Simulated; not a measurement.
# Ru2Ge2Pr, PBE: a self-consistent calculation at fixed positions

Program: an electronic-structure code (development build), plane waves with its own PAW datasets. The cell is a known structure type with other elements put in, then strained and with its atoms displaced. It was generated, and needn't be a real material.

## Input

Lengths are in Å, energies in eV and positions fractional. Keys for the starting density, mixing and convergence are left out.

```yaml
crystal:
  lattice:
    - [0.012049, 4.295234, -0.069423]
    - [4.306806, 0.012049, 0.011738]
    - [2.145779, 2.234364, -5.091624]
  atoms:
    - { symbol: Ru, position: [0.77134, 0.306891, 0.45231] }
    - { symbol: Ru, position: [0.269352, 0.752598, 0.502194] }
    - { symbol: Ge, position: [0.423265, 0.406768, 0.191854] }
    - { symbol: Ge, position: [0.581904, 0.589124, 0.773217] }
    - { symbol: Pr, position: [0.01333, 0.999283, 0.997853] }
kpoints:
  mp_grid: { grid: [5, 5, 4], shift: [0.0, 0.0, 0.0] }
magnetization:
  spin_polarized: false
scf:
  occupations: { method: fermi_dirac }
  lower_state_search: "off"
hamiltonian:
  pseudopotentials: { kind: paw }
  xc: pbe
basis:
  ecutwfc: 420
```

## Result

- Free energy: -27282.9301 eV per cell, -5456.5860 eV per atom (its zero depends on the PAW datasets)
- Energy extrapolated to zero smearing: -27282.7128 eV per cell
- Valence electrons: 73
- k-points at the start of the run: 51
- Spin: not polarised

Electrons near each atom are the smooth valence density's integral over a sphere (radii in Å: Ru 1.40, Ge 1.40, Pr 1.40). The spheres may overlap, only waves up to 11 Å⁻¹ are summed, and the values aren't ionic charges.

| Atom | Electrons |
|---|---|
| Ru 1 | 15.11 |
| Ru 2 | 15.07 |
| Ge 3 | 13.48 |
| Ge 4 | 13.49 |
| Pr 5 | 10.41 |

Long-wave Fourier components of the smooth valence density, as its integral over the cell times exp(-iG·r), in electrons:

| h k l | d, Å | Re | Im |
|---|---|---|---|
| 0 0 1 | 5.061 | -10.6 | -2.96 |
| 1 0 1 | 3.999 | -3.76 | -1.93 |
| 0 1 0 | 3.971 | -14.9 | 0.56 |
| 0 1 1 | 3.955 | -8.18 | -1.87 |
| 1 0 0 | 3.908 | -11.6 | -0.35 |
| 1 1 1 | 3.049 | 5.20 | 5.03 |
| 1 -1 0 | 3.032 | 5.82 | -2.21 |
| 1 0 2 | 2.695 | 8.89 | 0.84 |
| 0 1 -1 | 2.663 | 15.4 | -2.38 |
| 0 1 2 | 2.649 | 15.1 | 2.30 |
| 1 1 2 | 2.634 | 21.4 | -0.69 |
| 1 -1 1 | 2.632 | 23.3 | 3.13 |
| 1 0 -1 | 2.612 | 5.96 | -0.23 |
| 1 1 0 | 2.590 | 28.3 | -5.44 |

This state isn't known to be the ground state.
